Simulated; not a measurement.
# Br4Se4, revPBE: a self-consistent calculation at fixed positions

Program: an electronic-structure code (development build), plane waves with its own PAW datasets. The cell is strained, with displaced atoms. It was generated, and needn't be a real material.

## Input

Lengths are in Å, energies in eV and positions fractional. Keys for the starting density, mixing and convergence are left out.

```yaml
crystal:
  lattice:
    - [-14.019151, 0.017489, 0.017208]
    - [0.000945, -3.348587, 2.651548]
    - [-0.007438, 3.348079, 2.650902]
  atoms:
    - { symbol: Br, position: [0.828229, 0.942782, 0.054696] }
    - { symbol: Br, position: [0.168451, 0.06183, 0.977518] }
    - { symbol: Br, position: [0.672262, 0.434583, 0.536786] }
    - { symbol: Br, position: [0.325416, 0.556801, 0.461808] }
    - { symbol: Se, position: [0.956801, 0.18029, 0.446006] }
    - { symbol: Se, position: [0.054989, 0.457965, 0.18999] }
    - { symbol: Se, position: [0.557313, 0.682356, 0.93975] }
    - { symbol: Se, position: [0.450746, 0.956101, 0.722217] }
kpoints:
  mp_grid: { grid: [2, 4, 4], shift: [0.5, 0.0, 0.0] }
magnetization:
  spin_polarized: false
scf:
  occupations: { method: fermi_dirac }
  lower_state_search: "off"
hamiltonian:
  pseudopotentials: { kind: paw }
  xc: revpbe
basis:
  ecutwfc: 420
```

## Result

- Free energy: -33044.5575 eV per cell, -4130.5697 eV per atom (its zero depends on the PAW datasets)
- Energy extrapolated to zero smearing: -33044.5567 eV per cell
- Valence electrons: 92
- k-points at the start of the run: 16
- Spin: not polarised

Electrons near each atom are the smooth valence density's integral over a sphere (radii in Å: Br 1.40, Se 1.40). The spheres may overlap, only waves up to 11 Å⁻¹ are summed, and the values aren't ionic charges.

| Atom | Electrons |
|---|---|
| Br 1 | 5.98 |
| Br 2 | 6.05 |
| Br 3 | 6.01 |
| Br 4 | 5.98 |
| Se 5 | 14.91 |
| Se 6 | 15.00 |
| Se 7 | 14.97 |
| Se 8 | 14.92 |

Long-wave Fourier components of the smooth valence density, as its integral over the cell times exp(-iG·r), in electrons:

| h k l | d, Å | Re | Im |
|---|---|---|---|
| 1 0 0 | 14.019 | 0.49 | -0.33 |
| 2 0 0 | 7.010 | 33.6 | -3.09 |
| 3 0 0 | 4.673 | 1.61 | -0.78 |
| 0 1 0 | 4.157 | 0.15 | -0.12 |
| 0 0 1 | 4.157 | 2.18 | 0.25 |
| 1 0 1 | 3.989 | -8.90 | -31.3 |
| 1 1 0 | 3.986 | -6.53 | -27.6 |
| 1 -1 0 | 3.986 | -4.66 | 28.0 |
| 1 0 -1 | 3.981 | -7.52 | 31.2 |
| 2 0 1 | 3.581 | -5.30 | -15.7 |
| 2 1 0 | 3.576 | 5.65 | 18.8 |
| 2 -1 0 | 3.575 | -2.96 | 20.3 |
| 2 0 -1 | 3.570 | 6.70 | -18.4 |
| 4 0 0 | 3.505 | 7.51 | -1.95 |

This state isn't known to be the ground state.
